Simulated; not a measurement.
# Rb2MoNaF6, a composed functional: a self-consistent calculation at fixed positions

Program: an electronic-structure code (development build), plane waves with its own PAW datasets. The cell is strained, with displaced atoms. It was generated, and needn't be a real material.

## Input

Lengths are in Å, energies in eV and positions fractional. Keys for the starting density, mixing and convergence are left out.

```yaml
crystal:
  lattice:
    - [-0.04055, 4.242905, 4.280795]
    - [4.442785, -0.145633, 4.385878]
    - [4.383528, 4.28873, -0.086375]
  atoms:
    - { symbol: Rb, position: [0.265804, 0.270563, 0.247616] }
    - { symbol: Rb, position: [0.740137, 0.748613, 0.764958] }
    - { symbol: Mo, position: [0.003372, 0.031454, 0.984005] }
    - { symbol: Na, position: [0.514336, 0.498468, 0.495904] }
    - { symbol: F, position: [0.788725, 0.21885, 0.212777] }
    - { symbol: F, position: [0.19711, 0.788989, 0.224841] }
    - { symbol: F, position: [0.256674, 0.759592, 0.755974] }
    - { symbol: F, position: [0.761891, 0.203056, 0.802265] }
    - { symbol: F, position: [0.236691, 0.241446, 0.763667] }
    - { symbol: F, position: [0.773767, 0.765651, 0.232571] }
kpoints:
  mp_grid: { grid: [4, 4, 4], shift: [0.0, 0.5, 0.0] }
magnetization:
  spin_polarized: false
scf:
  occupations: { method: fermi_dirac }
  lower_state_search: "off"
hamiltonian:
  pseudopotentials: { kind: paw }
  xc: { exchange: { b88: 0.28, pbe: 0.72 }, correlation: lyp }
basis:
  ecutwfc: 420
```

## Result

- Free energy: -17853.6077 eV per cell, -1785.3608 eV per atom (its zero depends on the PAW datasets)
- Energy extrapolated to zero smearing: -17853.4160 eV per cell
- Valence electrons: 83
- k-points at the start of the run: 32
- Spin: not polarised

Electrons near each atom are the smooth valence density's integral over a sphere (radii in Å: Rb 1.40, Mo 1.40, Na 1.40, F 0.96). The spheres may overlap, only waves up to 11 Å⁻¹ are summed, and the values aren't ionic charges.

| Atom | Electrons |
|---|---|
| Rb 1 | 7.44 |
| Rb 2 | 7.44 |
| Mo 3 | 13.57 |
| Na 4 | 8.30 |
| F 5 | 6.79 |
| F 6 | 6.76 |
| F 7 | 6.69 |
| F 8 | 6.79 |
| F 9 | 6.75 |
| F 10 | 6.70 |

Long-wave Fourier components of the smooth valence density, as its integral over the cell times exp(-iG·r), in electrons:

| h k l | d, Å | Re | Im |
|---|---|---|---|
| 0 1 0 | 5.180 | 8.22 | -1.82 |
| 0 0 1 | 5.088 | 9.94 | 0.81 |
| 1 0 0 | 5.015 | 7.47 | 0.53 |
| 1 1 1 | 4.953 | 9.81 | -0.71 |
| 0 1 1 | 4.433 | 19.0 | -2.46 |
| 1 1 0 | 4.373 | 18.3 | -0.20 |
| 1 0 1 | 4.335 | 19.7 | -0.33 |
| 0 1 -1 | 3.148 | 13.6 | -3.72 |
| 1 -1 0 | 3.135 | 14.0 | 2.24 |
| 1 2 1 | 3.119 | 12.1 | -3.54 |
| 1 0 -1 | 3.108 | 12.5 | 3.93 |
| 1 1 2 | 3.065 | 13.4 | -3.16 |
| 2 1 1 | 3.013 | 12.5 | -5.71 |
| 0 2 1 | 2.695 | 0.54 | -3.40 |

This state isn't known to be the ground state.
